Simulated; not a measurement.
# Ca2Al2F10, r2SCAN: a self-consistent calculation at fixed positions

Program: an electronic-structure code (development build), plane waves with its own PAW datasets. The cell is disordered. It was generated, and needn't be a real material.

## Input

Lengths are in Å, energies in eV and positions fractional. Keys for the starting density, mixing and convergence are left out.

```yaml
crystal:
  lattice:
    - [5.757465, -0.386033, -0.274807]
    - [-1.233726, 6.964854, -0.718289]
    - [0.688461, -0.258022, 5.209934]
  atoms:
    - { symbol: Ca, position: [0.958946, 0.557079, 0.018817] }
    - { symbol: Ca, position: [0.847998, 0.195739, 0.437783] }
    - { symbol: Al, position: [0.797301, 0.92385, 0.874757] }
    - { symbol: Al, position: [0.305905, 0.010076, 0.266861] }
    - { symbol: F, position: [0.45608, 0.629608, 0.167382] }
    - { symbol: F, position: [0.302892, 0.290297, 0.062119] }
    - { symbol: F, position: [0.125464, 0.838146, 0.611079] }
    - { symbol: F, position: [0.388558, 0.791012, 0.900844] }
    - { symbol: F, position: [0.355529, 0.679531, 0.548596] }
    - { symbol: F, position: [0.46251, 0.305147, 0.730945] }
    - { symbol: F, position: [0.166615, 0.125155, 0.761816] }
    - { symbol: F, position: [0.453386, 0.959978, 0.651655] }
    - { symbol: F, position: [0.576497, 0.173265, 0.963539] }
    - { symbol: F, position: [0.340024, 0.405397, 0.470348] }
kpoints:
  mp_grid: { grid: [3, 3, 4], shift: [0.5, 0.5, 0.5] }
magnetization:
  spin_polarized: false
scf:
  occupations: { method: fermi_dirac, width: 0.1395 }
  lower_state_search: "off"
hamiltonian:
  pseudopotentials: { kind: paw }
  xc: r2scan
basis:
  ecutwfc: 500
```

## Result

- Free energy: -12802.6873 eV per cell, -914.4777 eV per atom (its zero depends on the PAW datasets)
- Energy extrapolated to zero smearing: -12802.4529 eV per cell
- Valence electrons: 96
- k-points at the start of the run: 18
- Spin: not polarised

Electrons near each atom are the smooth valence density's integral over a sphere (radii in Å: Ca 1.40, Al 1.40, F 0.96). The spheres may overlap, only waves up to 11 Å⁻¹ are summed, and the values aren't ionic charges.

| Atom | Electrons |
|---|---|
| Ca 1 | 8.13 |
| Ca 2 | 8.25 |
| Al 3 | 1.56 |
| Al 4 | 1.43 |
| F 5 | 6.59 |
| F 6 | 6.60 |
| F 7 | 6.66 |
| F 8 | 6.65 |
| F 9 | 6.53 |
| F 10 | 6.58 |
| F 11 | 6.64 |
| F 12 | 6.66 |
| F 13 | 6.65 |
| F 14 | 6.54 |

Long-wave Fourier components of the smooth valence density, as its integral over the cell times exp(-iG·r), in electrons:

| h k l | d, Å | Re | Im |
|---|---|---|---|
| 0 1 0 | 6.829 | 1.42 | -6.54 |
| 1 0 0 | 5.610 | -19.8 | -25.5 |
| 0 0 1 | 5.178 | 0.81 | 16.0 |
| 1 -1 0 | 4.904 | -5.50 | 1.63 |
| 0 1 -1 | 4.474 | -5.44 | -16.3 |
| 1 1 0 | 3.927 | 8.03 | 3.20 |
| 1 0 1 | 3.901 | 7.25 | -0.50 |
| 1 -1 1 | 3.871 | 11.8 | -13.5 |
| 0 1 1 | 3.848 | -4.82 | 12.8 |
| 1 0 -1 | 3.716 | -13.0 | 9.46 |
| 0 2 0 | 3.414 | -16.5 | -5.64 |
| 1 -1 -1 | 3.315 | -14.2 | -3.36 |
| 1 -2 0 | 3.257 | -1.21 | 10.6 |
| 1 1 -1 | 3.216 | -19.4 | 2.33 |

This state isn't known to be the ground state.
